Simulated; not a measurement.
# Tb2Cl2O4H4, PBE +U: a self-consistent calculation at fixed positions

Program: an electronic-structure code (development build), plane waves with its own PAW datasets. The cell matches entry 4315693 of the Crystallography Open Database, at 0.967 times its volume per atom.

## Input

Lengths are in Å, energies in eV and positions fractional. Keys for the starting density, mixing and convergence are left out.

```yaml
crystal:
  lattice:
    - [6.08329124, 0.0, 0.0]
    - [0.0, 3.66753667, 0.0]
    - [-2.2822107, 0.0, 6.17690543]
  atoms:
    - { symbol: Tb, position: [0.29844, 0.25, 0.1233], spin: 6.0 }
    - { symbol: Tb, position: [0.70156, 0.75, 0.8767], spin: -6.0 }
    - { symbol: Cl, position: [0.2416, 0.75, 0.4347] }
    - { symbol: Cl, position: [0.7584, 0.25, 0.5653] }
    - { symbol: O, position: [0.1009, 0.75, 0.9135] }
    - { symbol: O, position: [0.8991, 0.25, 0.0865] }
    - { symbol: H, position: [0.1189, 0.75, 0.773] }
    - { symbol: H, position: [0.8811, 0.25, 0.227] }
    - { symbol: O, position: [0.5619, 0.75, 0.1646] }
    - { symbol: O, position: [0.4381, 0.25, 0.8354] }
    - { symbol: H, position: [0.687, 0.75, 0.3042] }
    - { symbol: H, position: [0.313, 0.25, 0.6958] }
kpoints:
  mp_grid: { grid: [3, 5, 3], shift: [0.0, 0.5, 0.0] }
magnetization:
  spin_polarized: true
scf:
  occupations: { method: fermi_dirac }
hamiltonian:
  pseudopotentials: { kind: paw }
  xc: pbe
  hubbard:
    projectors: all-electron-ortho-atomic
    sites: [{ species: Tb, l: f, u: 4.66, j: 0.47 }]
basis:
  ecutwfc: 420
```

## Result

- Free energy: -24393.6722 eV per cell, -2032.8060 eV per atom (its zero depends on the PAW datasets)
- Energy extrapolated to zero smearing: -24393.6722 eV per cell
- Valence electrons: 80
- k-points at the start of the run: 15
- Spin: collinear
- Total spin moment of the cell: about 0.0 μB

Electrons near each atom are the smooth valence density's integral over a sphere (radii in Å: Tb 1.40, Cl 1.28, O 0.95, H 0.66). The spheres may overlap, only waves up to 11 Å⁻¹ are summed, and the values aren't ionic charges. The spin moments are the program's own, from other spheres that don't overlap.

| Atom | Electrons | Spin moment, μB |
|---|---|---|
| Tb 1 | 16.72 | 5.90 |
| Tb 2 | 16.72 | -5.90 |
| Cl 3 | 6.27 | -0.01 |
| Cl 4 | 6.27 | 0.01 |
| O 5 | 5.90 | 0.00 |
| O 6 | 5.90 | 0.00 |
| H 7 | 1.05 | 0.00 |
| H 8 | 1.05 | 0.00 |
| O 9 | 5.90 | 0.00 |
| O 10 | 5.90 | 0.00 |
| H 11 | 1.05 | 0.00 |
| H 12 | 1.05 | 0.00 |

Long-wave Fourier components of the smooth valence density, as its integral over the cell times exp(-iG·r), in electrons:

| h k l | d, Å | Re | Im |
|---|---|---|---|
| 0 0 1 | 6.177 | 27.5 | 0.00 |
| 1 0 0 | 5.706 | -9.74 | 0.00 |
| 1 0 -1 | 5.181 | 11.4 | 0.00 |
| 1 0 1 | 3.614 | -16.4 | 0.00 |
| 1 0 -2 | 3.224 | 17.0 | 0.00 |
| 0 1 1 | 3.154 | -10.5 | 0.00 |
| 0 1 -1 | 3.154 | 10.5 | 0.00 |
| 0 0 2 | 3.088 | 3.64 | 0.00 |
| 1 1 0 | 3.085 | -13.3 | 0.00 |
| 1 -1 0 | 3.085 | 13.3 | 0.00 |
| 2 0 -1 | 3.019 | -9.39 | 0.00 |
| 1 1 -1 | 2.993 | -11.7 | 0.00 |
| 1 -1 -1 | 2.993 | 11.7 | 0.00 |
| 2 0 0 | 2.853 | -16.3 | 0.00 |

This state isn't known to be the ground state. An open f shell has many self-consistent states, and a run often ends in a higher one.
